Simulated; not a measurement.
# CdAu, r2SCAN: a self-consistent calculation at fixed positions

Program: an electronic-structure code (development build), plane waves with its own PAW datasets. The cell is a known structure type with other elements put in, at an estimated volume. It was generated, and needn't be a real material.

## Input

Lengths are in Å, energies in eV and positions fractional. Keys for the starting density, mixing and convergence are left out.

```yaml
crystal:
  lattice:
    - [3.126479, 0.0, 0.0]
    - [0.0, 3.126479, 0.0]
    - [0.0, 0.0, 3.749585]
  atoms:
    - { symbol: Cd, position: [0.0, 0.0, 0.0] }
    - { symbol: Au, position: [0.5, 0.5, 0.5] }
kpoints:
  mp_grid: { grid: [6, 6, 5], shift: [0.5, 0.5, 0.0] }
magnetization:
  spin_polarized: false
scf:
  occupations: { method: fermi_dirac, width: 0.0287 }
  lower_state_search: "off"
hamiltonian:
  pseudopotentials: { kind: paw }
  xc: r2scan
basis:
  ecutwfc: 500
```

## Result

- Free energy: -21432.0921 eV per cell, -10716.0460 eV per atom (its zero depends on the PAW datasets)
- Energy extrapolated to zero smearing: -21432.0904 eV per cell
- Valence electrons: 39
- k-points at the start of the run: 18
- Spin: not polarised

Electrons near each atom are the smooth valence density's integral over a sphere (radii in Å: Cd 1.40, Au 1.40). The spheres may overlap, only waves up to 11 Å⁻¹ are summed, and the values aren't ionic charges.

| Atom | Electrons |
|---|---|
| Cd 1 | 18.81 |
| Au 2 | 17.89 |

Long-wave Fourier components of the smooth valence density, as the integral over the cell of the density times exp(-iG·r), in electrons:

| h k l | d, Å | Re | Im |
|---|---|---|---|
| 0 0 1 | 3.750 | 1.44 | 0.00 |
| 0 1 0 | 3.127 | 1.65 | 0.00 |
| 1 0 0 | 3.127 | 1.65 | 0.00 |
| 0 1 1 | 2.401 | 20.5 | 0.00 |
| 0 1 -1 | 2.401 | 20.5 | 0.00 |
| 1 0 1 | 2.401 | 20.5 | 0.00 |
| 1 0 -1 | 2.401 | 20.5 | 0.00 |
| 1 1 0 | 2.211 | 18.6 | 0.00 |
| 1 -1 0 | 2.211 | 18.6 | 0.00 |
| 1 1 1 | 1.904 | 2.23 | 0.00 |
| 1 1 -1 | 1.904 | 2.23 | 0.00 |
| 1 -1 1 | 1.904 | 2.23 | 0.00 |
| 1 -1 -1 | 1.904 | 2.23 | 0.00 |
| 0 0 2 | 1.875 | 14.8 | 0.00 |

This state isn't known to be the ground state.
